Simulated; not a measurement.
# Se2OK2Pb2, PBE: a self-consistent calculation at fixed positions

Program: an electronic-structure code (development build), plane waves with its own PAW datasets. The cell is a known structure type with other elements put in, then strained and with its atoms displaced. It was generated, and needn't be a real material.

## Input

Lengths are in Å, energies in eV and positions fractional. Keys for the starting density, mixing and convergence are left out.

```yaml
crystal:
  lattice:
    - [2.970637, 5.024125, 0.006337]
    - [-2.970758, 5.024194, 0.005369]
    - [0.001305, 0.009111, 7.626123]
  atoms:
    - { symbol: Se, position: [0.00369, 0.995337, 0.277993] }
    - { symbol: Se, position: [0.025069, 0.995467, 0.714162] }
    - { symbol: O, position: [0.00106, 0.991527, 0.488674] }
    - { symbol: K, position: [0.332364, 0.3353, 0.507456] }
    - { symbol: K, position: [0.660269, 0.671562, 0.479719] }
    - { symbol: Pb, position: [0.349551, 0.31994, 0.000365] }
    - { symbol: Pb, position: [0.668329, 0.680543, 0.98612] }
kpoints:
  mp_grid: { grid: [4, 4, 3], shift: [0.5, 0.5, 0.0] }
magnetization:
  spin_polarized: false
scf:
  occupations: { method: fermi_dirac }
  lower_state_search: "off"
hamiltonian:
  pseudopotentials: { kind: paw }
  xc: pbe
basis:
  ecutwfc: 420
```

## Result

- Free energy: -38390.5540 eV per cell, -5484.3649 eV per atom (its zero depends on the PAW datasets)
- Energy extrapolated to zero smearing: -38390.4800 eV per cell
- Valence electrons: 84
- k-points at the start of the run: 24
- Spin: not polarised

Electrons near each atom are the smooth valence density's integral over a sphere (radii in Å: Se 1.40, O 0.95, K 1.40, Pb 1.40). The spheres may overlap, only waves up to 11 Å⁻¹ are summed, and the values aren't ionic charges.

| Atom | Electrons |
|---|---|
| Se 1 | 15.82 |
| Se 2 | 15.36 |
| O 3 | 6.04 |
| K 4 | 7.82 |
| K 5 | 7.82 |
| Pb 6 | 11.88 |
| Pb 7 | 11.88 |

Long-wave Fourier components of the smooth valence density, as its integral over the cell times exp(-iG·r), in electrons:

| h k l | d, Å | Re | Im |
|---|---|---|---|
| 0 0 1 | 7.626 | -2.24 | -0.12 |
| 0 1 0 | 5.114 | 16.8 | 1.24 |
| 1 0 0 | 5.114 | 13.8 | -2.04 |
| 1 1 0 | 5.024 | 14.3 | -0.79 |
| 1 0 1 | 4.250 | -12.5 | 0.55 |
| 0 1 1 | 4.249 | -12.3 | -1.15 |
| 0 1 -1 | 4.246 | -12.6 | 0.07 |
| 1 0 -1 | 4.245 | -16.2 | 2.08 |
| 1 1 1 | 4.200 | -13.0 | -0.09 |
| 1 1 -1 | 4.191 | -15.9 | 1.57 |
| 0 0 2 | 3.813 | 11.6 | 2.00 |
| 1 0 2 | 3.059 | -32.4 | 0.49 |
| 0 1 2 | 3.058 | -30.0 | -1.77 |
| 0 1 -2 | 3.056 | -24.4 | 0.85 |

This state isn't known to be the ground state.
